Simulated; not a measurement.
# Ni4Yb2, PBE: a self-consistent calculation at fixed positions

Program: an electronic-structure code (development build), plane waves with its own PAW datasets. The cell is strained, with displaced atoms. It was generated, and needn't be a real material.

## Input

Lengths are in Å, energies in eV and positions fractional. Keys for the starting density, mixing and convergence are left out.

```yaml
crystal:
  lattice:
    - [-0.031123, 3.426132, 3.430097]
    - [3.473457, -0.034581, 3.433555]
    - [3.45963, 3.415763, -0.020755]
  atoms:
    - { symbol: Ni, position: [0.606015, 0.659868, 0.624746] }
    - { symbol: Ni, position: [0.137278, 0.650643, 0.599385] }
    - { symbol: Ni, position: [0.619397, 0.663583, 0.146075] }
    - { symbol: Ni, position: [0.645414, 0.066162, 0.610809] }
    - { symbol: Yb, position: [0.993847, 0.999074, 0.977505] }
    - { symbol: Yb, position: [0.237879, 0.225955, 0.256463] }
kpoints:
  mp_grid: { grid: [5, 5, 5], shift: [0.5, 0.0, 0.5] }
magnetization:
  spin_polarized: false
scf:
  occupations: { method: fermi_dirac }
  lower_state_search: "off"
hamiltonian:
  pseudopotentials: { kind: paw }
  xc: pbe
basis:
  ecutwfc: 420
```

## Result

- Free energy: -50949.2917 eV per cell, -8491.5486 eV per atom (its zero depends on the PAW datasets)
- Energy extrapolated to zero smearing: -50949.1117 eV per cell
- Valence electrons: 120
- k-points at the start of the run: 63
- Spin: not polarised

Electrons near each atom are the smooth valence density's integral over a sphere (radii in Å: Ni 1.38, Yb 1.40). The spheres may overlap, only waves up to 11 Å⁻¹ are summed, and the values aren't ionic charges.

| Atom | Electrons |
|---|---|
| Ni 1 | 18.27 |
| Ni 2 | 18.08 |
| Ni 3 | 18.08 |
| Ni 4 | 18.23 |
| Yb 5 | 22.39 |
| Yb 6 | 22.43 |

Long-wave Fourier components of the smooth valence density, as its integral over the cell times exp(-iG·r), in electrons:

| h k l | d, Å | Re | Im |
|---|---|---|---|
| 0 1 0 | 4.008 | 10.9 | 13.6 |
| 1 0 0 | 4.003 | -2.16 | 2.14 |
| 0 0 1 | 3.987 | -7.63 | 1.07 |
| 1 1 1 | 3.955 | -5.18 | 1.61 |
| 0 1 1 | 3.482 | -4.35 | -1.52 |
| 1 1 0 | 3.442 | -4.03 | -3.66 |
| 1 0 1 | 3.438 | 1.11 | 2.56 |
| 1 -1 0 | 2.462 | 28.9 | 11.6 |
| 1 0 -1 | 2.454 | 28.5 | -0.15 |
| 1 2 1 | 2.442 | 28.5 | -6.15 |
| 0 1 -1 | 2.441 | 27.7 | -7.74 |
| 1 1 2 | 2.431 | 27.7 | 19.2 |
| 2 1 1 | 2.424 | 26.8 | 7.23 |
| 1 -1 -1 | 2.104 | 31.0 | 20.7 |

This state isn't known to be the ground state.
